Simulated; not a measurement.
# ScAs3, HSE06: a self-consistent calculation at fixed positions

Program: an electronic-structure code (development build), plane waves with its own PAW datasets. The cell is a known structure type with other elements put in, at an estimated volume. It was generated, and needn't be a real material.

## Input

Lengths are in Å, energies in eV and positions fractional. Keys for the starting density, mixing and convergence are left out.

```yaml
crystal:
  lattice:
    - [4.300314, 0.0, 0.0]
    - [0.0, 4.300314, 0.0]
    - [0.0, 0.0, 4.300314]
  atoms:
    - { symbol: Sc, position: [0.0, 0.0, 0.0] }
    - { symbol: As, position: [0.0, 0.5, 0.5] }
    - { symbol: As, position: [0.5, 0.0, 0.5] }
    - { symbol: As, position: [0.5, 0.5, 0.0] }
kpoints:
  mp_grid: { grid: [3, 3, 3], shift: [0, 0, 0] }
magnetization:
  spin_polarized: false
scf:
  occupations: { method: fermi_dirac }
hamiltonian:
  pseudopotentials: { kind: paw }
  xc: hse06
basis:
  ecutwfc: 420
```

## Result

The hybrid ran on the mesh above. Its free energy and density were then corrected to a 4×4×4 mesh, by adding the change that a PBE run showed between the two meshes.

- Free energy: -16708.8053 eV per cell, -4177.2013 eV per atom (its zero depends on the PAW datasets)
- Valence electrons: 56
- k-points at the start of the run: 4
- Spin: not polarised

Electrons near each atom are the smooth valence density's integral over a sphere (radii in Å: Sc 1.40, As 1.40). The spheres may overlap, only waves up to 11 Å⁻¹ are summed, and the values aren't ionic charges.

| Atom | Electrons |
|---|---|
| Sc 1 | 9.31 |
| As 2 | 13.89 |
| As 3 | 13.89 |
| As 4 | 13.89 |

Long-wave Fourier components of the smooth valence density, as its integral over the cell times exp(-iG·r), in electrons:

| h k l | d, Å | Re | Im |
|---|---|---|---|
| 0 0 1 | 4.300 | -4.10 | 0.00 |
| 0 1 0 | 4.300 | -4.10 | 0.00 |
| 1 0 0 | 4.300 | -4.10 | 0.00 |
| 0 1 1 | 3.041 | -3.91 | 0.00 |
| 0 1 -1 | 3.041 | -3.91 | 0.00 |
| 1 0 1 | 3.041 | -3.91 | 0.00 |
| 1 0 -1 | 3.041 | -3.91 | 0.00 |
| 1 1 0 | 3.041 | -3.91 | 0.00 |
| 1 -1 0 | 3.041 | -3.91 | 0.00 |
| 1 1 1 | 2.483 | 31.3 | 0.00 |
| 1 1 -1 | 2.483 | 31.3 | 0.00 |
| 1 -1 1 | 2.483 | 31.3 | 0.00 |
| 1 -1 -1 | 2.483 | 31.3 | 0.00 |
| 0 0 2 | 2.150 | 27.4 | 0.00 |

This state isn't known to be the ground state.
